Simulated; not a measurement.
# Ca2Cr2O8, PBE: a self-consistent calculation at fixed positions

Program: an electronic-structure code (development build), plane waves with its own PAW datasets. The cell is strained, with displaced atoms. It was generated, and needn't be a real material.

## Input

Lengths are in Å, energies in eV and positions fractional. Keys for the starting density, mixing and convergence are left out.

```yaml
crystal:
  lattice:
    - [-3.839385, 3.573998, 3.070966]
    - [3.840874, -3.709787, 3.227948]
    - [3.789965, 3.660367, -3.226246]
  atoms:
    - { symbol: Ca, position: [0.002387, 0.001512, 0.995828] }
    - { symbol: Ca, position: [0.756564, 0.253454, 0.503952] }
    - { symbol: Cr, position: [0.49587, 0.495885, 0.996975] }
    - { symbol: Cr, position: [0.240208, 0.742186, 0.488353] }
    - { symbol: O, position: [0.518251, 0.346284, 0.176319] }
    - { symbol: O, position: [0.086103, 0.413804, 0.320847] }
    - { symbol: O, position: [0.166676, 0.336154, 0.828156] }
    - { symbol: O, position: [0.086788, 0.766449, 0.674655] }
    - { symbol: O, position: [0.228784, 0.903, 0.317228] }
    - { symbol: O, position: [0.658832, 0.483909, 0.82932] }
    - { symbol: O, position: [0.577378, 0.911023, 0.666193] }
    - { symbol: O, position: [0.65801, 0.829256, 0.16972] }
kpoints:
  mp_grid: { grid: [4, 4, 4], shift: [0.0, 0.5, 0.0] }
magnetization:
  spin_polarized: false
scf:
  occupations: { method: fermi_dirac }
  lower_state_search: "off"
hamiltonian:
  pseudopotentials: { kind: paw }
  xc: pbe
basis:
  ecutwfc: 420
```

## Result

- Free energy: -14937.2463 eV per cell, -1244.7705 eV per atom (its zero depends on the PAW datasets)
- Energy extrapolated to zero smearing: -14937.2463 eV per cell
- Valence electrons: 96
- k-points at the start of the run: 32
- Spin: not polarised

Electrons near each atom are the smooth valence density's integral over a sphere (radii in Å: Ca 1.40, Cr 1.40, O 0.95). The spheres may overlap, only waves up to 11 Å⁻¹ are summed, and the values aren't ionic charges.

| Atom | Electrons |
|---|---|
| Ca 1 | 8.42 |
| Ca 2 | 8.41 |
| Cr 3 | 17.32 |
| Cr 4 | 16.96 |
| O 5 | 5.73 |
| O 6 | 5.70 |
| O 7 | 5.84 |
| O 8 | 5.64 |
| O 9 | 5.72 |
| O 10 | 5.70 |
| O 11 | 5.77 |
| O 12 | 5.68 |

Long-wave Fourier components of the smooth valence density, as its integral over the cell times exp(-iG·r), in electrons:

| h k l | d, Å | Re | Im |
|---|---|---|---|
| 1 -1 0 | 5.283 | 0.17 | -0.44 |
| 0 0 1 | 5.213 | 0.49 | -0.65 |
| 0 1 0 | 4.856 | -8.43 | 7.32 |
| 1 0 -1 | 4.856 | -7.53 | 7.08 |
| 0 1 -1 | 4.851 | -8.44 | -8.32 |
| 1 0 0 | 4.649 | -6.29 | -7.71 |
| 1 -1 -1 | 3.815 | 42.5 | -1.17 |
| 1 -1 1 | 3.614 | 41.8 | 0.88 |
| 1 1 -1 | 3.147 | 0.29 | -0.13 |
| 1 -2 0 | 3.012 | -11.0 | 11.2 |
| 1 0 -2 | 2.986 | -12.0 | -10.4 |
| 2 -1 -1 | 2.962 | -11.1 | -11.1 |
| 1 -2 1 | 2.959 | -10.3 | -10.6 |
| 0 1 1 | 2.937 | -9.13 | -10.4 |

This state isn't known to be the ground state.
